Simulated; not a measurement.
# Gd4In2Ge4, PBE: a self-consistent calculation at fixed positions

Program: an electronic-structure code (development build), plane waves with its own PAW datasets. The cell is strained, with displaced atoms. It was generated, and needn't be a real material.

## Input

Lengths are in Å, energies in eV and positions fractional. Keys for the starting density, mixing and convergence are left out.

```yaml
crystal:
  lattice:
    - [7.455467, 0.002627, -0.038297]
    - [0.002627, 7.430217, 0.050542]
    - [-0.02207, 0.029127, 4.26074]
  atoms:
    - { symbol: Gd, position: [0.184118, 0.674607, 0.493894] }
    - { symbol: Gd, position: [0.323134, 0.168987, 0.499573] }
    - { symbol: Gd, position: [0.824748, 0.31858, 0.505919] }
    - { symbol: Gd, position: [0.672825, 0.813046, 0.5086] }
    - { symbol: In, position: [0.008572, 0.997404, 0.010567] }
    - { symbol: In, position: [0.497569, 0.506516, 0.022088] }
    - { symbol: Ge, position: [0.380955, 0.870734, 0.996812] }
    - { symbol: Ge, position: [0.131722, 0.383191, 0.016317] }
    - { symbol: Ge, position: [0.633172, 0.121636, 0.996908] }
    - { symbol: Ge, position: [0.876407, 0.61318, 0.987915] }
kpoints:
  mp_grid: { grid: [3, 3, 4], shift: [0.5, 0.5, 0.0] }
magnetization:
  spin_polarized: false
scf:
  occupations: { method: fermi_dirac }
  lower_state_search: "off"
hamiltonian:
  pseudopotentials: { kind: paw }
  xc: pbe
basis:
  ecutwfc: 420
```

## Result

- Free energy: -65683.5661 eV per cell, -6568.3566 eV per atom (its zero depends on the PAW datasets)
- Energy extrapolated to zero smearing: -65681.8700 eV per cell
- Valence electrons: 154
- k-points at the start of the run: 19
- Spin: not polarised

Electrons near each atom are the smooth valence density's integral over a sphere (radii in Å: Gd 1.40, In 1.40, Ge 1.40). The spheres may overlap, only waves up to 11 Å⁻¹ are summed, and the values aren't ionic charges.

| Atom | Electrons |
|---|---|
| Gd 1 | 15.87 |
| Gd 2 | 15.87 |
| Gd 3 | 15.86 |
| Gd 4 | 15.88 |
| In 5 | 11.42 |
| In 6 | 11.45 |
| Ge 7 | 13.04 |
| Ge 8 | 13.03 |
| Ge 9 | 12.98 |
| Ge 10 | 13.02 |

Long-wave Fourier components of the smooth valence density, as its integral over the cell times exp(-iG·r), in electrons:

| h k l | d, Å | Re | Im |
|---|---|---|---|
| 1 0 0 | 7.455 | -1.07 | -1.03 |
| 0 1 0 | 7.430 | -1.19 | 1.39 |
| 1 1 0 | 5.265 | -13.8 | -2.48 |
| 1 -1 0 | 5.260 | -16.0 | 2.24 |
| 0 0 1 | 4.260 | 11.3 | -1.17 |
| 2 0 0 | 3.728 | -13.4 | -0.13 |
| 0 1 1 | 3.718 | -1.87 | 1.75 |
| 1 0 -1 | 3.716 | 3.48 | 0.26 |
| 0 2 0 | 3.715 | -9.97 | -2.76 |
| 1 0 1 | 3.683 | -2.39 | 0.06 |
| 0 1 -1 | 3.674 | 0.21 | -1.07 |
| 1 -1 -1 | 3.338 | 2.70 | 2.54 |
| 2 1 0 | 3.333 | 5.02 | 0.94 |
| 2 -1 0 | 3.331 | -3.56 | -2.69 |

This state isn't known to be the ground state.
